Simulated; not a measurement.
# NaF2H, a composed functional: a self-consistent calculation at fixed positions

Program: an electronic-structure code (development build), plane waves with its own PAW datasets. The cell is a crystal's, with a point defect. It was generated, and needn't be a real material.

## Input

Lengths are in Å, energies in eV and positions fractional. Keys for the starting density, mixing and convergence are left out.

```yaml
crystal:
  lattice:
    - [1.190441, -3.175625, 0.065701]
    - [-0.061474, 1.835303, -2.951972]
    - [3.789037, 3.138647, 0.017128]
  atoms:
    - { symbol: Na, position: [0.95483, 0.990809, 0.960577] }
    - { symbol: F, position: [0.504182, 0.46677, 0.517509] }
    - { symbol: H, position: [0.42954, 0.64808, 0.220828] }
    - { symbol: F, position: [0.574414, 0.469338, 0.774277] }
kpoints:
  mp_grid: { grid: [6, 6, 4], shift: [0.5, 0.5, 0.5] }
magnetization:
  spin_polarized: false
scf:
  occupations: { method: fermi_dirac }
  lower_state_search: "off"
hamiltonian:
  pseudopotentials: { kind: paw }
  xc: { exchange: { pbe: 0.77, slater: 0.23 }, correlation: lyp }
basis:
  ecutwfc: 420
```

## Result

- Free energy: -3094.9107 eV per cell, -773.7277 eV per atom (its zero depends on the PAW datasets)
- Energy extrapolated to zero smearing: -3094.9107 eV per cell
- Valence electrons: 24
- k-points at the start of the run: 72
- Spin: not polarised

Electrons near each atom are the smooth valence density's integral over a sphere (radii in Å: Na 1.40, F 0.96, H 0.66). The spheres may overlap, only waves up to 11 Å⁻¹ are summed, and the values aren't ionic charges.

| Atom | Electrons |
|---|---|
| Na 1 | 8.72 |
| F 2 | 7.25 |
| H 3 | 0.66 |
| F 4 | 7.29 |

Long-wave Fourier components of the smooth valence density, as its integral over the cell times exp(-iG·r), in electrons:

| h k l | d, Å | Re | Im |
|---|---|---|---|
| 0 0 1 | 4.568 | 2.54 | 7.60 |
| 0 1 0 | 2.924 | -4.09 | -1.09 |
| 1 -1 -1 | 2.897 | -1.75 | -3.75 |
| 1 0 0 | 2.846 | -4.12 | 3.96 |
| 1 -1 0 | 2.776 | 15.3 | -2.15 |
| 0 1 1 | 2.703 | 11.6 | -2.05 |
| 1 0 -1 | 2.665 | 12.8 | 4.68 |
| 0 0 2 | 2.284 | 4.81 | 3.15 |
| 0 1 -1 | 2.277 | 7.83 | 4.22 |
| 1 0 1 | 2.225 | 6.27 | -0.77 |
| 1 -1 -2 | 2.212 | 5.33 | -0.65 |
| 1 -1 1 | 2.057 | 4.51 | 6.63 |
| 0 1 2 | 1.989 | 4.94 | 2.01 |
| 1 0 -2 | 1.984 | 5.70 | -2.42 |

This state isn't known to be the ground state.
